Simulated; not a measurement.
# F6CoPt, revPBE: a self-consistent calculation at fixed positions

Program: an electronic-structure code (development build), plane waves with its own PAW datasets. The cell is a known structure type with other elements put in, at an estimated volume. It was generated, and needn't be a real material.

## Input

Lengths are in Å, energies in eV and positions fractional. Keys for the starting density, mixing and convergence are left out.

```yaml
crystal:
  lattice:
    - [4.90641877, 0.0, 0.0]
    - [-2.45320939, 4.24908521, 0.0]
    - [-2.45320939, 1.41636207, 4.67282255]
  atoms:
    - { symbol: F, position: [0.248, 0.085, 0.787] }
    - { symbol: F, position: [0.915, 0.376, 0.787] }
    - { symbol: F, position: [0.624, 0.752, 0.787] }
    - { symbol: F, position: [0.752, 0.915, 0.213] }
    - { symbol: F, position: [0.085, 0.624, 0.213] }
    - { symbol: F, position: [0.376, 0.248, 0.213] }
    - { symbol: Co, position: [0.5, 0.5, 0.5] }
    - { symbol: Pt, position: [0.0, 0.0, 0.0] }
kpoints:
  mp_grid: { grid: [5, 5, 4], shift: [0.0, 0.0, 0.0] }
magnetization:
  spin_polarized: false
scf:
  occupations: { method: fermi_dirac }
  lower_state_search: "off"
hamiltonian:
  pseudopotentials: { kind: paw }
  xc: revpbe
basis:
  ecutwfc: 420
```

## Result

- Free energy: -22513.8437 eV per cell, -2814.2305 eV per atom (its zero depends on the PAW datasets)
- Energy extrapolated to zero smearing: -22513.7258 eV per cell
- Valence electrons: 77
- k-points at the start of the run: 51
- Spin: not polarised

Electrons near each atom are the smooth valence density's integral over a sphere (radii in Å: F 0.96, Co 1.39, Pt 1.40). The spheres may overlap, only waves up to 11 Å⁻¹ are summed, and the values aren't ionic charges.

| Atom | Electrons |
|---|---|
| F 1 | 6.80 |
| F 2 | 6.80 |
| F 3 | 6.80 |
| F 4 | 6.80 |
| F 5 | 6.80 |
| F 6 | 6.80 |
| Co 7 | 16.13 |
| Pt 8 | 18.84 |

Long-wave Fourier components of the smooth valence density, as its integral over the cell times exp(-iG·r), in electrons:

| h k l | d, Å | Re | Im |
|---|---|---|---|
| 0 0 1 | 4.673 | 8.21 | 0.00 |
| 0 1 0 | 4.066 | 1.05 | 0.00 |
| 1 0 0 | 4.066 | 1.05 | 0.00 |
| 1 -1 -1 | 4.066 | 1.05 | 0.00 |
| 0 1 1 | 3.634 | 28.5 | 0.00 |
| 1 0 -1 | 3.634 | 28.5 | 0.00 |
| 1 -1 0 | 3.634 | 28.5 | 0.00 |
| 0 1 -1 | 2.704 | 19.7 | 0.00 |
| 1 0 1 | 2.704 | 19.7 | 0.00 |
| 1 -1 -2 | 2.704 | 19.7 | 0.00 |
| 1 1 0 | 2.453 | 5.83 | 0.00 |
| 1 -2 -1 | 2.453 | 5.83 | 0.00 |
| 2 -1 -1 | 2.453 | 5.83 | 0.00 |
| 0 1 2 | 2.340 | -3.24 | 0.00 |

This state isn't known to be the ground state.
